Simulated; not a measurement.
# SnUNi2, PBE: a self-consistent calculation at fixed positions

Program: an electronic-structure code (development build), plane waves with its own PAW datasets. The cell matches entry 1539137 of the Crystallography Open Database, at 1.028 times its volume per atom.

## Input

Lengths are in Å, energies in eV and positions fractional. Keys for the starting density, mixing and convergence are left out.

```yaml
crystal:
  lattice:
    - [0.0, 3.27190991, 3.27190991]
    - [3.27190991, 0.0, 3.27190991]
    - [3.27190991, 3.27190991, 0.0]
  atoms:
    - { symbol: Sn, position: [0.0, 0.0, 0.0] }
    - { symbol: U, position: [0.5, 0.5, 0.5] }
    - { symbol: Ni, position: [0.25, 0.25, 0.25] }
    - { symbol: Ni, position: [0.75, 0.75, 0.75] }
kpoints:
  mp_grid: { grid: [5, 5, 5], shift: [0.0, 0.0, 0.0] }
magnetization:
  spin_polarized: false
scf:
  occupations: { method: fermi_dirac }
  lower_state_search: "off"
hamiltonian:
  pseudopotentials: { kind: paw }
  xc: pbe
basis:
  ecutwfc: 420
```

## Result

- Free energy: -31795.0944 eV per cell, -7948.7736 eV per atom (its zero depends on the PAW datasets)
- Energy extrapolated to zero smearing: -31794.9988 eV per cell
- Valence electrons: 64
- k-points at the start of the run: 10
- Spin: not polarised

Electrons near each atom are the smooth valence density's integral over a sphere (radii in Å: Sn 1.40, U 1.40, Ni 1.38). The spheres may overlap, only waves up to 11 Å⁻¹ are summed, and the values aren't ionic charges.

| Atom | Electrons |
|---|---|
| Sn 1 | 12.41 |
| U 2 | 10.98 |
| Ni 3 | 17.64 |
| Ni 4 | 17.64 |

Long-wave Fourier components of the smooth valence density, as the integral over the cell of the density times exp(-iG·r), in electrons:

| h k l | d, Å | Re | Im |
|---|---|---|---|
| 0 1 0 | 3.778 | 2.19 | 0.00 |
| 1 0 0 | 3.778 | 2.19 | 0.00 |
| 1 1 1 | 3.778 | 2.19 | 0.00 |
| 0 0 1 | 3.778 | 2.19 | 0.00 |
| 0 1 1 | 3.272 | -13.4 | 0.00 |
| 1 0 1 | 3.272 | -13.4 | 0.00 |
| 1 1 0 | 3.272 | -13.4 | 0.00 |
| 1 1 2 | 2.314 | 32.7 | 0.00 |
| 1 2 1 | 2.314 | 32.7 | 0.00 |
| 1 -1 0 | 2.314 | 32.7 | 0.00 |
| 2 1 1 | 2.314 | 32.7 | 0.00 |
| 0 1 -1 | 2.314 | 32.7 | 0.00 |
| 1 0 -1 | 2.314 | 32.7 | 0.00 |
| 0 2 1 | 1.973 | 3.24 | 0.00 |

This state isn't known to be the ground state. Spin polarisation was switched off, and a magnetic state may lie much lower.
